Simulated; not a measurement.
# SrVO3, PBE: a self-consistent calculation at fixed positions

Program: an electronic-structure code (development build), plane waves with its own PAW datasets. The cell matches entry 1512117 of the Crystallography Open Database, at 1.028 times its volume per atom.

## Input

Lengths are in Å, energies in eV and positions fractional. Keys for the starting density, mixing and convergence are left out.

```yaml
crystal:
  lattice:
    - [3.876909, 0.0, 0.0]
    - [0.0, 3.876909, 0.0]
    - [0.0, 0.0, 3.876909]
  atoms:
    - { symbol: Sr, position: [0.5, 0.5, 0.5] }
    - { symbol: V, position: [0.0, 0.0, 0.0] }
    - { symbol: O, position: [0.5, 0.0, 0.0] }
    - { symbol: O, position: [0.0, 0.5, 0.0] }
    - { symbol: O, position: [0.0, 0.0, 0.5] }
kpoints:
  mp_grid: { grid: [5, 5, 5], shift: [0.5, 0.5, 0.5] }
magnetization:
  spin_polarized: false
scf:
  occupations: { method: fermi_dirac }
  lower_state_search: "off"
hamiltonian:
  pseudopotentials: { kind: paw }
  xc: pbe
basis:
  ecutwfc: 420
```

## Result

- Free energy: -8165.3219 eV per cell, -1633.0644 eV per atom (its zero depends on the PAW datasets)
- Energy extrapolated to zero smearing: -8165.3091 eV per cell
- Valence electrons: 41
- k-points at the start of the run: 10
- Spin: not polarised

Electrons near each atom are the smooth valence density's integral over a sphere (radii in Å: Sr 1.40, V 1.40, O 0.95). The spheres may overlap, only waves up to 11 Å⁻¹ are summed, and the values aren't ionic charges.

| Atom | Electrons |
|---|---|
| Sr 1 | 8.07 |
| V 2 | 13.34 |
| O 3 | 5.71 |
| O 4 | 5.71 |
| O 5 | 5.71 |

Long-wave Fourier components of the smooth valence density, as its integral over the cell times exp(-iG·r), in electrons:

| h k l | d, Å | Re | Im |
|---|---|---|---|
| 0 0 1 | 3.877 | 8.65 | 0.00 |
| 0 1 0 | 3.877 | 8.65 | 0.00 |
| 1 0 0 | 3.877 | 8.65 | 0.00 |
| 0 1 1 | 2.741 | 7.56 | 0.00 |
| 0 1 -1 | 2.741 | 7.56 | 0.00 |
| 1 0 1 | 2.741 | 7.56 | 0.00 |
| 1 0 -1 | 2.741 | 7.56 | 0.00 |
| 1 1 0 | 2.741 | 7.56 | 0.00 |
| 1 -1 0 | 2.741 | 7.56 | 0.00 |
| 1 1 1 | 2.238 | -7.06 | 0.00 |
| 1 1 -1 | 2.238 | -7.06 | 0.00 |
| 1 -1 1 | 2.238 | -7.06 | 0.00 |
| 1 -1 -1 | 2.238 | -7.06 | 0.00 |
| 0 0 2 | 1.938 | 16.2 | 0.00 |

This state isn't known to be the ground state.
